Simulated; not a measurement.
# Mn2N2, PBE: a self-consistent calculation at fixed positions

Program: an electronic-structure code (development build), plane waves with its own PAW datasets. The cell is a known structure type with other elements put in, at an estimated volume. It was generated, and needn't be a real material.

## Input

Lengths are in Å, energies in eV and positions fractional. Keys for the starting density, mixing and convergence are left out.

```yaml
crystal:
  lattice:
    - [0.0, 1.85968, 1.85968]
    - [3.71936, 0.0, 3.71936]
    - [1.85968, 1.85968, 0.0]
  atoms:
    - { symbol: Mn, position: [0.5, 0.25, 0.5], spin: 3.69, spin_axis: [0.0, 0.0, 1.0] }
    - { symbol: "N", position: [0.0, 0.0, 0.0] }
    - { symbol: Mn, position: [0.5, 0.75, 0.5], spin: 3.69, spin_axis: [0.99682, 0.0, -0.07967] }
    - { symbol: "N", position: [0.0, 0.5, 0.0] }
kpoints:
  mp_grid: { grid: [8, 4, 8], shift: [0.0, 0.5, 0.0] }
magnetization:
  noncollinear: true
  spin_orbit: false
scf:
  occupations: { method: fermi_dirac, width: 0.0827 }
hamiltonian:
  pseudopotentials: { kind: paw }
  xc: pbe
basis:
  ecutwfc: 420
```

## Result

The moments were held by a constraint that the input above leaves out: spin_locking {"lock_directions": true}.

- Free energy: -8563.5582 eV per cell, -2140.8896 eV per atom (its zero depends on the PAW datasets)
- Energy extrapolated to zero smearing: -8563.5260 eV per cell
- Valence electrons: 40
- k-points at the start of the run: 256 (the crystal's symmetry wasn't imposed)
- Spin: spinor wavefunctions
- Total spin moment of the cell: about (1.8, 0.0, 1.6) μB

Electrons near each atom are the smooth valence density's integral over a sphere (radii in Å: Mn 1.40, N 1.02). The spheres may overlap, only waves up to 11 Å⁻¹ are summed, and the values aren't ionic charges. The spin moments are the program's own, under a smooth weight round each atom that overlaps its neighbours', so an atom can show some of a neighbour's spin and they needn't add up to the total.

| Atom | Electrons | Spin moment (x, y, z), μB |
|---|---|---|
| Mn 1 | 17.25 | 0.04, 0.00, 1.60 |
| N 2 | 5.54 | 0.35, 0.00, 0.32 |
| Mn 3 | 17.25 | 1.60, 0.00, -0.09 |
| N 4 | 5.54 | 0.35, 0.00, 0.32 |

Long-wave Fourier components of the smooth valence density, as its integral over the cell times exp(-iG·r), in electrons:

| h k l | d, Å | Re | Im |
|---|---|---|---|
| 0 0 1 | 2.147 | -11.4 | 0.00 |
| 0 2 0 | 2.147 | -11.4 | 0.00 |
| 1 0 0 | 2.147 | -11.4 | 0.00 |
| 1 2 1 | 2.147 | -11.4 | 0.00 |
| 0 2 1 | 1.860 | 17.6 | 0.00 |
| 1 0 1 | 1.860 | 17.6 | 0.00 |
| 1 2 0 | 1.860 | 17.6 | 0.00 |
| 0 2 -1 | 1.315 | 9.63 | 0.00 |
| 1 0 -1 | 1.315 | 9.62 | 0.00 |
| 1 2 2 | 1.315 | 9.62 | 0.00 |
| 1 4 1 | 1.315 | 9.63 | 0.00 |
| 1 -2 0 | 1.315 | 9.63 | 0.00 |
| 2 2 1 | 1.315 | 9.62 | 0.00 |
| 0 2 2 | 1.121 | -5.02 | 0.00 |
